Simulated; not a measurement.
# F9Ag2B2, a composed functional: a self-consistent calculation at fixed positions

Program: an electronic-structure code (development build), plane waves with its own PAW datasets. The cell is a crystal's, with a point defect. It was generated, and needn't be a real material.

## Input

Lengths are in Å, energies in eV and positions fractional. Keys for the starting density, mixing and convergence are left out.

```yaml
crystal:
  lattice:
    - [6.441865, 0.303701, 0.135132]
    - [0.303701, 6.615245, 0.054761]
    - [0.080916, 0.03279, 3.96634]
  atoms:
    - { symbol: F, position: [0.316978, 0.588652, 0.192426] }
    - { symbol: F, position: [0.185937, 0.909915, 0.197844] }
    - { symbol: F, position: [0.589143, 0.189122, 0.198516] }
    - { symbol: F, position: [0.690897, 0.408773, 0.80815] }
    - { symbol: F, position: [0.087989, 0.681582, 0.802959] }
    - { symbol: F, position: [0.811504, 0.091305, 0.801172] }
    - { symbol: F, position: [0.412148, 0.808718, 0.805932] }
    - { symbol: F, position: [0.248335, 0.247609, 0.690987] }
    - { symbol: F, position: [0.751928, 0.746974, 0.299129] }
    - { symbol: Ag, position: [0.2558, 0.249979, 0.194562] }
    - { symbol: Ag, position: [0.746778, 0.750999, 0.812727] }
    - { symbol: B, position: [0.250372, 0.743682, 0.002573] }
    - { symbol: B, position: [0.749128, 0.249126, 0.011342] }
kpoints:
  mp_grid: { grid: [3, 3, 5], shift: [0.5, 0.0, 0.5] }
magnetization:
  spin_polarized: false
scf:
  occupations: { method: fermi_dirac }
  lower_state_search: "off"
hamiltonian:
  pseudopotentials: { kind: paw }
  xc: { exchange: rpw86, correlation: lyp }
total_charge: 1
basis:
  ecutwfc: 420
```

## Result

- Free energy: -22934.6373 eV per cell, -1764.2029 eV per atom (its zero depends on the PAW datasets)
- Energy extrapolated to zero smearing: -22934.5985 eV per cell
- Valence electrons: 106
- k-points at the start of the run: 23
- Spin: not polarised

Electrons near each atom are the smooth valence density's integral over a sphere (radii in Å: F 0.96, Ag 1.40, B 1.15). The spheres may overlap, only waves up to 11 Å⁻¹ are summed, and the values aren't ionic charges.

| Atom | Electrons |
|---|---|
| F 1 | 6.87 |
| F 2 | 6.82 |
| F 3 | 6.85 |
| F 4 | 6.81 |
| F 5 | 6.79 |
| F 6 | 6.80 |
| F 7 | 6.84 |
| F 8 | 6.69 |
| F 9 | 6.68 |
| Ag 10 | 17.95 |
| Ag 11 | 17.99 |
| B 12 | 6.57 |
| B 13 | 5.62 |

Long-wave Fourier components of the smooth valence density, as its integral over the cell times exp(-iG·r), in electrons:

| h k l | d, Å | Re | Im |
|---|---|---|---|
| 0 1 0 | 6.593 | 2.13 | 6.15 |
| 1 0 0 | 6.417 | -6.50 | -3.50 |
| 1 1 0 | 4.827 | -16.5 | 6.50 |
| 1 -1 0 | 4.400 | 20.1 | -3.63 |
| 0 0 1 | 3.963 | 23.6 | 5.28 |
| 1 0 1 | 3.434 | -28.0 | 4.97 |
| 0 1 1 | 3.418 | -17.4 | 0.73 |
| 0 1 -1 | 3.377 | 17.7 | 4.84 |
| 1 0 -1 | 3.313 | 23.1 | -5.15 |
| 0 2 0 | 3.297 | -42.6 | -4.75 |
| 2 0 0 | 3.209 | -47.9 | -4.51 |
| 1 1 1 | 3.126 | 9.44 | 2.62 |
| 1 2 0 | 3.049 | 6.06 | -1.42 |
| 1 1 -1 | 3.004 | -2.16 | 1.04 |

This state isn't known to be the ground state.
